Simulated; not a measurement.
# LaCo2B2, ωPBEh: a self-consistent calculation at fixed positions

Program: an electronic-structure code (development build), plane waves with its own PAW datasets. The cell is strained, with displaced atoms. It was generated, and needn't be a real material.

## Input

Lengths are in Å, energies in eV and positions fractional. Keys for the starting density, mixing and convergence are left out.

```yaml
crystal:
  lattice:
    - [0.060477, 3.655887, 0.103151]
    - [3.67397, 0.060477, 0.032141]
    - [1.821822, 1.712475, -5.125321]
  atoms:
    - { symbol: La, position: [0.994242, 0.955275, 0.001392] }
    - { symbol: Co, position: [0.683568, 0.314265, 0.497692] }
    - { symbol: Co, position: [0.259857, 0.823772, 0.444279] }
    - { symbol: B, position: [0.434646, 0.390305, 0.27482] }
    - { symbol: B, position: [0.561144, 0.598054, 0.767377] }
kpoints:
  mp_grid: { grid: [4, 4, 2], shift: [0, 0, 0] }
magnetization:
  spin_polarized: false
scf:
  occupations: { method: gaussian, width: 0.0701 }
hamiltonian:
  pseudopotentials: { kind: paw }
  xc: wpbeh
basis:
  ecutwfc: 420
```

## Result

The hybrid ran on the mesh above. Its free energy and density were then corrected to a 5×5×4 mesh, by adding the change that a PBE run showed between the two meshes.

- Free energy: -16809.2904 eV per cell, -3361.8581 eV per atom (its zero depends on the PAW datasets)
- Valence electrons: 51
- k-points at the start of the run: 20
- Spin: not polarised

Electrons near each atom are the smooth valence density's integral over a sphere (radii in Å: La 1.40, Co 1.39, B 1.15). The spheres may overlap, only waves up to 11 Å⁻¹ are summed, and the values aren't ionic charges.

| Atom | Electrons |
|---|---|
| La 1 | 8.28 |
| Co 2 | 17.28 |
| Co 3 | 16.99 |
| B 4 | 3.18 |
| B 5 | 2.51 |

Long-wave Fourier components of the smooth valence density, as its integral over the cell times exp(-iG·r), in electrons:

| h k l | d, Å | Re | Im |
|---|---|---|---|
| 0 0 1 | 5.186 | -22.2 | -5.54 |
| 1 0 0 | 3.505 | -4.51 | -0.99 |
| 0 1 0 | 3.479 | 2.91 | 0.97 |
| 0 1 1 | 3.444 | 6.47 | 0.64 |
| 1 0 1 | 3.385 | 5.51 | 0.98 |
| 1 1 1 | 2.632 | -18.6 | 2.45 |
| 0 0 2 | 2.593 | 21.4 | 8.41 |
| 1 0 -1 | 2.583 | 13.0 | 0.19 |
| 1 -1 0 | 2.548 | -13.7 | -13.7 |
| 0 1 -1 | 2.538 | 0.25 | 3.61 |
| 0 1 2 | 2.497 | -2.72 | 0.87 |
| 1 0 2 | 2.443 | 5.92 | 0.66 |
| 1 1 0 | 2.397 | 23.8 | -4.56 |
| 1 -1 -1 | 2.312 | 20.7 | 7.87 |

This state isn't known to be the ground state.
